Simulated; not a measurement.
# Ta2P2, HSE06: a self-consistent calculation at fixed positions

Program: an electronic-structure code (development build), plane waves with its own PAW datasets. The cell matches entry 9008974 of the Crystallography Open Database, at 0.973 times its volume per atom.

## Input

Lengths are in Å, energies in eV and positions fractional. Keys for the starting density, mixing and convergence are left out.

```yaml
crystal:
  lattice:
    - [0.0, 3.29957, 0.0]
    - [3.29957, 0.0, 0.0]
    - [1.649785, 1.649785, -5.642958]
  atoms:
    - { symbol: Ta, position: [0.0, 0.0, 0.0] }
    - { symbol: Ta, position: [0.75, 0.25, 0.5] }
    - { symbol: P, position: [0.5, 0.5, 0.0] }
    - { symbol: P, position: [0.25, 0.75, 0.5] }
kpoints:
  mp_grid: { grid: [4, 4, 2], shift: [0, 0, 0] }
magnetization:
  spin_polarized: false
scf:
  occupations: { method: fermi_dirac }
hamiltonian:
  pseudopotentials: { kind: paw }
  xc: hse06
basis:
  ecutwfc: 420
```

## Result

The hybrid ran on the mesh above. Its free energy and density were then corrected to a 6×6×3 mesh, by adding the change that a PBE run showed between the two meshes.

- Free energy: -21378.0218 eV per cell, -5344.5054 eV per atom (its zero depends on the PAW datasets)
- Valence electrons: 36
- k-points at the start of the run: 14
- Spin: not polarised

Electrons near each atom are the smooth valence density's integral over a sphere (radii in Å: Ta 1.40, P 1.39). The spheres may overlap, only waves up to 11 Å⁻¹ are summed, and the values aren't ionic charges.

| Atom | Electrons |
|---|---|
| Ta 1 | 11.62 |
| Ta 2 | 11.62 |
| P 3 | 5.33 |
| P 4 | 5.33 |

Long-wave Fourier components of the smooth valence density, as its integral over the cell times exp(-iG·r), in electrons:

| h k l | d, Å | Re | Im |
|---|---|---|---|
| 0 1 0 | 3.167 | 5.00 | -5.00 |
| 0 1 1 | 3.167 | 4.99 | 4.99 |
| 1 0 0 | 3.167 | 5.00 | 5.00 |
| 1 0 1 | 3.167 | 4.99 | -4.99 |
| 0 0 2 | 2.821 | 15.3 | 0.00 |
| 0 1 2 | 2.481 | 3.97 | -3.97 |
| 0 1 -1 | 2.481 | 3.96 | 3.96 |
| 1 0 2 | 2.481 | 3.97 | 3.97 |
| 1 0 -1 | 2.481 | 3.96 | -3.96 |
| 1 1 0 | 2.156 | 8.92 | 0.00 |
| 1 1 2 | 2.156 | 8.92 | 0.00 |
| 1 -1 1 | 2.156 | 8.91 | 0.00 |
| 1 -1 -1 | 2.156 | 8.91 | 0.00 |
| 0 1 3 | 1.863 | 2.74 | 2.74 |

This state isn't known to be the ground state.
